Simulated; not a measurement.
# Os4Dy2, a composed functional: a self-consistent calculation at fixed positions

Program: an electronic-structure code (development build), plane waves with its own PAW datasets. The cell is a known structure type with other elements put in, at an estimated volume. It was generated, and needn't be a real material.

## Input

Lengths are in Å, energies in eV and positions fractional. Keys for the starting density, mixing and convergence are left out.

```yaml
crystal:
  lattice:
    - [0.0, 3.746092, 3.746092]
    - [3.746092, 0.0, 3.746092]
    - [3.746092, 3.746092, 0.0]
  atoms:
    - { symbol: Os, position: [0.625, 0.625, 0.625] }
    - { symbol: Os, position: [0.125, 0.625, 0.625] }
    - { symbol: Os, position: [0.625, 0.625, 0.125] }
    - { symbol: Os, position: [0.625, 0.125, 0.625] }
    - { symbol: Dy, position: [0.0, 0.0, 0.0] }
    - { symbol: Dy, position: [0.25, 0.25, 0.25] }
kpoints:
  mp_grid: { grid: [4, 4, 4], shift: [0.0, 0.0, 0.0] }
magnetization:
  spin_polarized: false
scf:
  occupations: { method: methfessel_paxton, width: 0.0727 }
hamiltonian:
  pseudopotentials: { kind: paw }
  xc: { exchange: r2scan, correlation: pbe }
basis:
  ecutwfc: 500
```

## Result

- Free energy: -66806.8780 eV per cell, -11134.4797 eV per atom (its zero depends on the PAW datasets)
- Energy extrapolated to zero smearing: -66806.8802 eV per cell
- Valence electrons: 104
- k-points at the start of the run: 36 (the crystal's symmetry wasn't imposed)
- Spin: not polarised

Electrons near each atom are the smooth valence density's integral over a sphere (radii in Å: Os 1.40, Dy 1.40). The spheres may overlap, only waves up to 11 Å⁻¹ are summed, and the values aren't ionic charges.

| Atom | Electrons |
|---|---|
| Os 1 | 15.09 |
| Os 2 | 15.09 |
| Os 3 | 15.09 |
| Os 4 | 15.09 |
| Dy 5 | 17.98 |
| Dy 6 | 17.98 |

Long-wave Fourier components of the smooth valence density, as the integral over the cell of the density times exp(-iG·r), in electrons:

| h k l | d, Å | Re | Im |
|---|---|---|---|
| 0 0 1 | 4.326 | -1.47 | 1.47 |
| 0 1 0 | 4.326 | -1.47 | 1.47 |
| 1 0 0 | 4.326 | -1.47 | 1.47 |
| 1 1 1 | 4.326 | -1.47 | -1.47 |
| 0 1 -1 | 2.649 | 22.7 | 0.00 |
| 1 0 -1 | 2.649 | 22.7 | 0.00 |
| 1 1 2 | 2.649 | 22.7 | 0.00 |
| 1 2 1 | 2.649 | 22.7 | 0.00 |
| 1 -1 0 | 2.649 | 22.7 | 0.00 |
| 2 1 1 | 2.649 | 22.7 | 0.00 |
| 0 1 2 | 2.259 | 18.7 | 18.7 |
| 0 2 1 | 2.259 | 18.7 | 18.7 |
| 1 0 2 | 2.259 | 18.7 | 18.7 |
| 1 1 -1 | 2.259 | 18.7 | -18.7 |

This state isn't known to be the ground state. Spin polarisation was switched off, and a magnetic state may lie much lower.
